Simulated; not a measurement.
# Ge2Fe4Pd8, r2SCAN: a self-consistent calculation at fixed positions

Program: an electronic-structure code (development build), plane waves with its own PAW datasets. The cell is a known structure type with other elements put in, at an estimated volume. It was generated, and needn't be a real material.

## Input

Lengths are in Å, energies in eV and positions fractional. Keys for the starting density, mixing and convergence are left out.

```yaml
crystal:
  lattice:
    - [0.0, 4.734307, 4.734307]
    - [4.734307, 0.0, 4.734307]
    - [4.734307, 4.734307, 0.0]
  atoms:
    - { symbol: Ge, position: [0.125, 0.125, 0.125] }
    - { symbol: Ge, position: [0.875, 0.875, 0.875] }
    - { symbol: Fe, position: [0.5, 0.5, 0.5] }
    - { symbol: Fe, position: [0.0, 0.5, 0.5] }
    - { symbol: Fe, position: [0.5, 0.5, 0.0] }
    - { symbol: Fe, position: [0.5, 0.0, 0.5] }
    - { symbol: Pd, position: [0.2466, 0.2466, 0.2466] }
    - { symbol: Pd, position: [0.2398, 0.7534, 0.7534] }
    - { symbol: Pd, position: [0.2466, 0.2466, 0.7602] }
    - { symbol: Pd, position: [0.7534, 0.2398, 0.7534] }
    - { symbol: Pd, position: [0.7602, 0.2466, 0.2466] }
    - { symbol: Pd, position: [0.7534, 0.7534, 0.7534] }
    - { symbol: Pd, position: [0.2466, 0.7602, 0.2466] }
    - { symbol: Pd, position: [0.7534, 0.7534, 0.2398] }
kpoints:
  mp_grid: { grid: [4, 4, 4], shift: [0.0, 0.0, 0.0] }
magnetization:
  spin_polarized: false
scf:
  occupations: { method: fermi_dirac }
  lower_state_search: "off"
hamiltonian:
  pseudopotentials: { kind: paw }
  xc: r2scan
basis:
  ecutwfc: 500
```

## Result

- Free energy: -82412.4050 eV per cell, -5886.6004 eV per atom (its zero depends on the PAW datasets)
- Energy extrapolated to zero smearing: -82411.9732 eV per cell
- Valence electrons: 236
- k-points at the start of the run: 8
- Spin: not polarised

Electrons near each atom are the smooth valence density's integral over a sphere (radii in Å: Ge 1.40, Fe 1.40, Pd 1.40). The spheres may overlap, only waves up to 11 Å⁻¹ are summed, and the values aren't ionic charges.

| Atom | Electrons |
|---|---|
| Ge 1 | 15.97 |
| Ge 2 | 15.97 |
| Fe 3 | 16.02 |
| Fe 4 | 16.02 |
| Fe 5 | 16.02 |
| Fe 6 | 16.02 |
| Pd 7 | 17.79 |
| Pd 8 | 17.79 |
| Pd 9 | 17.79 |
| Pd 10 | 17.79 |
| Pd 11 | 17.79 |
| Pd 12 | 17.79 |
| Pd 13 | 17.79 |
| Pd 14 | 17.79 |

Long-wave Fourier components of the smooth valence density, as its integral over the cell times exp(-iG·r), in electrons:

| h k l | d, Å | Re | Im |
|---|---|---|---|
| 0 0 1 | 5.467 | -7.25 | 0.00 |
| 0 1 0 | 5.467 | -7.25 | 0.00 |
| 1 0 0 | 5.467 | -7.25 | 0.00 |
| 1 1 1 | 5.467 | 7.25 | 0.00 |
| 0 1 -1 | 3.348 | 20.7 | 0.00 |
| 1 0 -1 | 3.348 | 20.7 | 0.00 |
| 1 1 2 | 3.348 | -20.7 | 0.00 |
| 1 2 1 | 3.348 | -20.7 | 0.00 |
| 1 -1 0 | 3.348 | 20.7 | 0.00 |
| 2 1 1 | 3.348 | -20.7 | 0.00 |
| 0 1 2 | 2.855 | -36.5 | 0.00 |
| 0 2 1 | 2.855 | -36.5 | 0.00 |
| 1 0 2 | 2.855 | -36.5 | 0.00 |
| 1 1 -1 | 2.855 | 36.5 | 0.00 |

This state isn't known to be the ground state.
